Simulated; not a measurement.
# Ge2PrRu2, RPBE: a self-consistent calculation at fixed positions

Program: an electronic-structure code (development build), plane waves with its own PAW datasets. The cell is disordered. It was generated, and needn't be a real material.

## Input

Lengths are in Å, energies in eV and positions fractional. Keys for the starting density, mixing and convergence are left out.

```yaml
crystal:
  lattice:
    - [4.417915, -0.487866, 0.146846]
    - [0.564852, 4.973774, 1.163849]
    - [0.421944, -0.705758, 4.354173]
  atoms:
    - { symbol: Ge, position: [0.344156, 0.170779, 0.575926] }
    - { symbol: Ge, position: [0.910097, 0.925062, 0.524221] }
    - { symbol: Pr, position: [0.504611, 0.824098, 0.097143] }
    - { symbol: Ru, position: [0.791119, 0.445482, 0.646314] }
    - { symbol: Ru, position: [0.11465, 0.3416, 0.107786] }
kpoints:
  mp_grid: { grid: [4, 4, 4], shift: [0.5, 0.5, 0.0] }
magnetization:
  spin_polarized: false
scf:
  occupations: { method: fermi_dirac }
  lower_state_search: "off"
hamiltonian:
  pseudopotentials: { kind: paw }
  xc: rpbe
basis:
  ecutwfc: 420
```

## Result

- Free energy: -27317.1346 eV per cell, -5463.4269 eV per atom (its zero depends on the PAW datasets)
- Energy extrapolated to zero smearing: -27316.9244 eV per cell
- Valence electrons: 73
- k-points at the start of the run: 32
- Spin: not polarised

Electrons near each atom are the smooth valence density's integral over a sphere (radii in Å: Ge 1.40, Pr 1.40, Ru 1.40). The spheres may overlap, only waves up to 11 Å⁻¹ are summed, and the values aren't ionic charges.

| Atom | Electrons |
|---|---|
| Ge 1 | 13.27 |
| Ge 2 | 13.15 |
| Pr 3 | 10.48 |
| Ru 4 | 15.06 |
| Ru 5 | 15.02 |

Long-wave Fourier components of the smooth valence density, as its integral over the cell times exp(-iG·r), in electrons:

| h k l | d, Å | Re | Im |
|---|---|---|---|
| 0 1 0 | 5.123 | 0.93 | -12.4 |
| 1 0 0 | 4.401 | 7.41 | 0.68 |
| 0 0 1 | 4.371 | -12.5 | 4.28 |
| 0 1 1 | 3.462 | -5.47 | 0.94 |
| 1 0 1 | 3.352 | -13.6 | -9.83 |
| 1 -1 0 | 3.340 | 7.82 | -0.61 |
| 1 1 0 | 3.337 | -17.3 | -9.26 |
| 0 1 -1 | 3.204 | -13.1 | 5.31 |
| 1 0 -1 | 2.899 | 4.64 | -7.50 |
| 1 1 1 | 2.885 | -4.36 | -4.87 |
| 1 -1 1 | 2.732 | 6.93 | 20.8 |
| 1 -1 -1 | 2.582 | -26.2 | 20.0 |
| 0 2 0 | 2.562 | 0.83 | 15.8 |
| 1 1 -1 | 2.468 | -5.92 | -10.9 |

This state isn't known to be the ground state.
